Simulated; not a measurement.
# Ru3B2Ge, r2SCAN: a self-consistent calculation at fixed positions

Program: an electronic-structure code (development build), plane waves with its own PAW datasets. The cell is a known structure type with other elements put in, then strained and with its atoms displaced. It was generated, and needn't be a real material.

## Input

Lengths are in Å, energies in eV and positions fractional. Keys for the starting density, mixing and convergence are left out.

```yaml
crystal:
  lattice:
    - [2.609422, 4.422504, -0.040566]
    - [-2.563606, 4.396052, -0.004223]
    - [-0.019668, -0.013994, 2.775314]
  atoms:
    - { symbol: Ru, position: [0.514162, 0.473856, 0.507234] }
    - { symbol: Ru, position: [0.519512, 0.011001, 0.516435] }
    - { symbol: Ru, position: [0.995633, 0.495351, 0.529005] }
    - { symbol: B, position: [0.33868, 0.331454, 0.011743] }
    - { symbol: B, position: [0.638972, 0.693343, 0.98249] }
    - { symbol: Ge, position: [0.00357, 0.003319, 0.058354] }
kpoints:
  mp_grid: { grid: [4, 4, 6], shift: [0.5, 0.0, 0.5] }
magnetization:
  spin_polarized: false
scf:
  occupations: { method: cold, width: 0.1695 }
  lower_state_search: "off"
hamiltonian:
  pseudopotentials: { kind: paw }
  xc: r2scan
basis:
  ecutwfc: 500
```

## Result

- Free energy: -22284.5022 eV per cell, -3714.0837 eV per atom (its zero depends on the PAW datasets)
- Energy extrapolated to zero smearing: -22284.4993 eV per cell
- Valence electrons: 68
- k-points at the start of the run: 48
- Spin: not polarised

Electrons near each atom are the smooth valence density's integral over a sphere (radii in Å: Ru 1.40, B 1.15, Ge 1.40). The spheres may overlap, only waves up to 11 Å⁻¹ are summed, and the values aren't ionic charges.

| Atom | Electrons |
|---|---|
| Ru 1 | 16.29 |
| Ru 2 | 16.38 |
| Ru 3 | 15.98 |
| B 4 | 4.09 |
| B 5 | 3.84 |
| Ge 6 | 12.89 |

Long-wave Fourier components of the smooth valence density, as its integral over the cell times exp(-iG·r), in electrons:

| h k l | d, Å | Re | Im |
|---|---|---|---|
| 1 0 0 | 4.481 | -3.44 | 2.56 |
| 0 1 0 | 4.442 | -2.71 | -3.40 |
| 1 1 0 | 4.409 | -2.92 | 2.15 |
| 0 0 1 | 2.775 | -15.6 | -0.26 |
| 1 -1 0 | 2.586 | 2.31 | -1.32 |
| 2 1 0 | 2.567 | 2.22 | -3.60 |
| 1 2 0 | 2.544 | 3.05 | 0.12 |
| 1 0 -1 | 2.378 | 14.6 | 0.70 |
| 0 1 1 | 2.361 | 14.1 | -2.04 |
| 1 1 -1 | 2.359 | 14.0 | 2.89 |
| 0 1 -1 | 2.346 | 14.2 | 5.68 |
| 1 0 1 | 2.341 | 13.6 | -4.75 |
| 1 1 1 | 2.338 | 13.7 | -6.55 |
| 2 0 0 | 2.241 | 27.9 | -2.91 |

This state isn't known to be the ground state.
